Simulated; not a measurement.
# As2P2O10, a composed functional: a self-consistent calculation at fixed positions

Program: an electronic-structure code (development build), plane waves with its own PAW datasets. The cell is a known structure type with other elements put in, at an estimated volume. It was generated, and needn't be a real material.

## Input

Lengths are in Å, energies in eV and positions fractional. Keys for the starting density, mixing and convergence are left out.

```yaml
crystal:
  lattice:
    - [3.350872, 3.96371, 0.0]
    - [3.350872, -3.96371, 0.0]
    - [3.037259, 0.0, -6.254974]
  atoms:
    - { symbol: As, position: [0.0, 0.0, 0.0] }
    - { symbol: As, position: [0.0, 0.0, 0.5] }
    - { symbol: P, position: [0.3348, 0.6652, 0.75] }
    - { symbol: P, position: [0.6652, 0.3348, 0.25] }
    - { symbol: O, position: [0.8635, 0.3133, 0.3746] }
    - { symbol: O, position: [0.6867, 0.1365, 0.1254] }
    - { symbol: O, position: [0.1365, 0.6867, 0.6254] }
    - { symbol: O, position: [0.3133, 0.8635, 0.8746] }
    - { symbol: O, position: [0.6288, 0.7408, 0.5988] }
    - { symbol: O, position: [0.2592, 0.3712, 0.9012] }
    - { symbol: O, position: [0.3712, 0.2592, 0.4012] }
    - { symbol: O, position: [0.7408, 0.6288, 0.0988] }
    - { symbol: O, position: [0.9105, 0.0895, 0.75] }
    - { symbol: O, position: [0.0895, 0.9105, 0.25] }
kpoints:
  mp_grid: { grid: [4, 4, 3], shift: [0.0, 0.0, 0.0] }
magnetization:
  spin_polarized: false
scf:
  occupations: { method: fermi_dirac }
  lower_state_search: "off"
hamiltonian:
  pseudopotentials: { kind: paw }
  xc: { exchange: r2scan, correlation: pbesol }
basis:
  ecutwfc: 500
```

## Result

- Free energy: -16959.5931 eV per cell, -1211.3995 eV per atom (its zero depends on the PAW datasets)
- Energy extrapolated to zero smearing: -16959.5931 eV per cell
- Valence electrons: 100
- k-points at the start of the run: 17
- Spin: not polarised

Electrons near each atom are the smooth valence density's integral over a sphere (radii in Å: As 1.40, P 1.39, O 0.95). The spheres may overlap, only waves up to 11 Å⁻¹ are summed, and the values aren't ionic charges.

| Atom | Electrons |
|---|---|
| As 1 | 14.84 |
| As 2 | 14.84 |
| P 3 | 10.28 |
| P 4 | 10.28 |
| O 5 | 5.96 |
| O 6 | 5.96 |
| O 7 | 5.96 |
| O 8 | 5.96 |
| O 9 | 5.98 |
| O 10 | 5.98 |
| O 11 | 5.98 |
| O 12 | 5.98 |
| O 13 | 5.70 |
| O 14 | 5.70 |

Long-wave Fourier components of the smooth valence density, as the integral over the cell of the density times exp(-iG·r), in electrons:

| h k l | d, Å | Re | Im |
|---|---|---|---|
| 0 1 0 | 4.799 | 25.0 | 0.00 |
| 1 0 0 | 4.799 | 25.0 | 0.00 |
| 0 1 1 | 4.672 | -11.2 | 0.00 |
| 1 0 1 | 4.672 | 11.2 | 0.00 |
| 1 -1 0 | 3.964 | 20.5 | 0.00 |
| 1 -1 1 | 3.348 | -14.6 | 0.00 |
| 1 -1 -1 | 3.348 | 14.6 | 0.00 |
| 0 1 -1 | 3.294 | 12.9 | 0.00 |
| 1 0 -1 | 3.294 | -12.9 | 0.00 |
| 0 1 2 | 3.173 | 28.1 | 0.00 |
| 1 0 2 | 3.173 | 28.1 | 0.00 |
| 0 0 2 | 3.127 | 13.2 | 0.00 |
| 1 1 0 | 3.014 | 26.9 | 0.00 |
| 1 1 2 | 2.891 | 7.00 | 0.00 |

This state isn't known to be the ground state.
